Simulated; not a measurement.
# Au2Cr2S4, r2SCAN +U: a self-consistent calculation at fixed positions

Program: an electronic-structure code (development build), plane waves with its own PAW datasets. The cell matches entry 1510099 of the Crystallography Open Database, at 1.009 times its volume per atom.

## Input

Lengths are in Å, energies in eV and positions fractional. Keys for the starting density, mixing and convergence are left out.

```yaml
crystal:
  lattice:
    - [1.74623619, -1.00819653, 14.35045799]
    - [-1.74623619, 1.0081865, 7.175229]
    - [1.74623619, 3.02456954, 0.0]
  atoms:
    - { symbol: Au, position: [0.3327, 0.8328, 0.5] }
    - { symbol: Au, position: [0.8327, 0.8328, 0.0] }
    - { symbol: Cr, position: [0.3333, 0.3333, 0.0] }
    - { symbol: Cr, position: [0.8333, 0.3333, 0.5] }
    - { symbol: S, position: [0.4403, 0.9404, 0.5] }
    - { symbol: S, position: [0.9403, 0.9404, 0.0] }
    - { symbol: S, position: [0.2253, 0.7254, 0.5] }
    - { symbol: S, position: [0.7253, 0.7254, 0.0] }
kpoints:
  mp_grid: { grid: [3, 6, 5], shift: [0.5, 0.0, 0.5] }
magnetization:
  spin_polarized: true
scf:
  occupations: { method: fermi_dirac }
hamiltonian:
  pseudopotentials: { kind: paw }
  xc: r2scan
  hubbard:
    projectors: all-electron-ortho-atomic
    sites: [{ species: Cr, l: d, u_eff: 4.8 }]
basis:
  ecutwfc: 500
```

## Result

- Free energy: -36716.3809 eV per cell, -4589.5476 eV per atom (its zero depends on the PAW datasets)
- Energy extrapolated to zero smearing: -36716.3803 eV per cell
- Valence electrons: 90
- k-points at the start of the run: 30
- Spin: collinear
- Total spin moment of the cell: about 6.0 μB

Electrons near each atom are the smooth valence density's integral over a sphere (radii in Å: Au 1.40, Cr 1.40, S 1.32). The spheres may overlap, only waves up to 11 Å⁻¹ are summed, and the values aren't ionic charges. The spin moments are the program's own, from other spheres that don't overlap.

| Atom | Electrons | Spin moment, μB |
|---|---|---|
| Au 1 | 17.88 | -0.04 |
| Au 2 | 17.88 | -0.04 |
| Cr 3 | 13.46 | 3.03 |
| Cr 4 | 13.46 | 3.03 |
| S 5 | 5.59 | -0.16 |
| S 6 | 5.59 | -0.16 |
| S 7 | 5.61 | -0.16 |
| S 8 | 5.61 | -0.16 |

Long-wave Fourier components of the smooth valence density, as its integral over the cell times exp(-iG·r), in electrons:

| h k l | d, Å | Re | Im |
|---|---|---|---|
| 2 1 0 | 7.175 | 0.09 | -0.28 |
| 4 2 0 | 3.588 | 39.3 | 0.48 |
| 1 0 1 | 2.995 | 6.32 | 11.2 |
| 1 0 -1 | 2.995 | 6.32 | 11.2 |
| 0 1 0 | 2.995 | 6.34 | 11.2 |
| 2 0 0 | 2.912 | -21.8 | 37.3 |
| 1 1 -1 | 2.912 | -21.8 | 37.3 |
| 1 1 1 | 2.912 | -21.8 | 37.3 |
| 3 1 -1 | 2.637 | -14.9 | -26.3 |
| 3 1 1 | 2.637 | -14.9 | -26.3 |
| 2 2 0 | 2.637 | -14.9 | -26.3 |
| 4 1 0 | 2.475 | -1.64 | 3.34 |
| 3 2 -1 | 2.475 | -1.65 | 3.34 |
| 3 2 1 | 2.475 | -1.65 | 3.34 |

This state isn't known to be the ground state.
